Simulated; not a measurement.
# S4SbCu3, LDA +U: a self-consistent calculation at fixed positions

Program: an electronic-structure code (development build), plane waves with its own PAW datasets. The cell is strained, with displaced atoms. It was generated, and needn't be a real material.

## Input

Lengths are in Å, energies in eV and positions fractional. Keys for the starting density, mixing and convergence are left out.

```yaml
crystal:
  lattice:
    - [-0.035773, 5.373545, -0.031713]
    - [5.313904, -0.035773, 0.006086]
    - [2.63299, 2.700544, -5.309881]
  atoms:
    - { symbol: S, position: [0.625047, 0.621347, 0.283033] }
    - { symbol: S, position: [0.346471, 0.879372, 0.778248] }
    - { symbol: S, position: [0.128611, 0.125355, 0.229817] }
    - { symbol: S, position: [0.876297, 0.34988, 0.735907] }
    - { symbol: Sb, position: [0.034377, 0.011175, 0.937833] }
    - { symbol: Cu, position: [0.26269, 0.788509, 0.495581] }
    - { symbol: Cu, position: [0.772399, 0.233846, 0.490892] }
    - { symbol: Cu, position: [0.499529, 0.514773, 0.993872] }
kpoints:
  mp_grid: { grid: [4, 4, 4], shift: [0.5, 0.5, 0.0] }
magnetization:
  spin_polarized: true
scf:
  occupations: { method: fermi_dirac }
hamiltonian:
  pseudopotentials: { kind: paw }
  xc: lda
  hubbard:
    projectors: all-electron-ortho-atomic
    sites:
      - { species: Cu, l: d, u_eff: 5.07 }
      - { species: S, l: p, u_eff: 0.0 }
    v: [{ species: [Cu, S], l: [d, p], v: 0.36, r_cut: 2.618 }]
basis:
  ecutwfc: 420
```

## Result

- Free energy: -29477.7673 eV per cell, -3684.7209 eV per atom (its zero depends on the PAW datasets)
- Energy extrapolated to zero smearing: -29477.7672 eV per cell
- Valence electrons: 96
- k-points at the start of the run: 32
- Spin: collinear, with every site's spin moment under 0.01 μB

Electrons near each atom are the smooth valence density's integral over a sphere (radii in Å: S 1.32, Sb 1.40, Cu 1.40). The spheres may overlap, only waves up to 11 Å⁻¹ are summed, and the values aren't ionic charges.

| Atom | Electrons |
|---|---|
| S 1 | 5.35 |
| S 2 | 6.10 |
| S 3 | 5.45 |
| S 4 | 5.57 |
| Sb 5 | 13.98 |
| Cu 6 | 18.73 |
| Cu 7 | 18.92 |
| Cu 8 | 18.62 |

Long-wave Fourier components of the smooth valence density, as its integral over the cell times exp(-iG·r), in electrons:

| h k l | d, Å | Re | Im |
|---|---|---|---|
| 0 0 1 | 5.297 | -5.96 | 3.69 |
| 1 0 1 | 4.815 | -5.31 | 0.12 |
| 1 0 0 | 4.769 | -3.97 | -3.25 |
| 0 1 0 | 4.754 | 1.03 | -0.28 |
| 0 1 1 | 4.745 | -9.85 | 5.15 |
| 1 -1 0 | 3.804 | -5.08 | 0.97 |
| 1 1 1 | 3.753 | -5.08 | 5.63 |
| 1 -1 1 | 3.104 | 52.1 | -6.78 |
| 1 -1 -1 | 3.075 | 50.7 | 4.39 |
| 1 1 2 | 3.072 | 51.7 | 11.7 |
| 1 1 0 | 3.053 | 52.7 | -19.8 |
| 1 0 2 | 2.967 | -7.78 | 1.90 |
| 0 1 -1 | 2.944 | -10.4 | -1.98 |
| 0 1 2 | 2.938 | -4.66 | 6.25 |

This state isn't known to be the ground state.
